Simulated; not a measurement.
# S2NaCr, PBE: a self-consistent calculation at fixed positions

Program: an electronic-structure code (development build), plane waves with its own PAW datasets. The cell is a slab in vacuum. It was generated, and needn't be a real material.

## Input

Lengths are in Å, energies in eV and positions fractional. Keys for the starting density, mixing and convergence are left out.

```yaml
crystal:
  lattice:
    - [3.617726, 0.0, 0.0]
    - [1.808218, 6.784232, 0.0]
    - [0.0, 0.0, 19.37208887]
  atoms:
    - { symbol: S, position: [0.709982, 0.803293, 0.43877561] }
    - { symbol: S, position: [0.980325, 0.20281, 0.51882395] }
    - { symbol: Na, position: [0.274498, 0.486921, 0.47369234] }
    - { symbol: Cr, position: [0.653536, 0.987902, 0.5612244] }
kpoints:
  mp_grid: { grid: [5, 3, 1], shift: [0.5, 0.5, 0.0] }
magnetization:
  spin_polarized: true
scf:
  occupations: { method: fermi_dirac }
hamiltonian:
  pseudopotentials: { kind: paw }
  xc: pbe
efield:
  axis: 3
  dipole_correction: true
basis:
  ecutwfc: 420
```

## Result

- Free energy: -6667.6397 eV per cell, -1666.9099 eV per atom (its zero depends on the PAW datasets)
- Energy extrapolated to zero smearing: -6667.6050 eV per cell
- Valence electrons: 35
- k-points at the start of the run: 8
- Spin: collinear
- Total spin moment of the cell: about 3.1 μB

Electrons near each atom are the smooth valence density's integral over a sphere (radii in Å: S 1.32, Na 1.40, Cr 1.40). The spheres may overlap, only waves up to 11 Å⁻¹ are summed, and the values aren't ionic charges. The spin moments are the program's own, from other spheres that don't overlap.

| Atom | Electrons | Spin moment, μB |
|---|---|---|
| S 1 | 4.99 | -0.54 |
| S 2 | 5.25 | -0.18 |
| Na 3 | 8.26 | 0.00 |
| Cr 4 | 12.86 | 3.20 |

Long-wave Fourier components of the smooth valence density, as the integral over the cell of the density times exp(-iG·r), in electrons:

| h k l | d, Å | Re | Im |
|---|---|---|---|
| 0 0 1 | 19.372 | -32.9 | 2.13 |
| 0 0 2 | 9.686 | 27.2 | -3.81 |
| 0 1 0 | 6.784 | 7.70 | 0.19 |
| 0 0 3 | 6.457 | -19.2 | 4.67 |
| 0 1 1 | 6.403 | -4.61 | 5.61 |
| 0 1 -1 | 6.403 | -8.65 | -5.26 |
| 0 1 2 | 5.557 | 0.18 | -11.2 |
| 0 1 -2 | 5.557 | 7.27 | 8.88 |
| 0 0 4 | 4.843 | 10.7 | -4.52 |
| 0 1 3 | 4.677 | 4.51 | 15.5 |
| 0 1 -3 | 4.677 | -4.00 | -10.8 |
| 0 1 4 | 3.942 | -8.48 | -17.9 |
| 0 1 -4 | 3.942 | -0.23 | 11.1 |
| 0 0 5 | 3.874 | -3.20 | 3.34 |

This state isn't known to be the ground state.
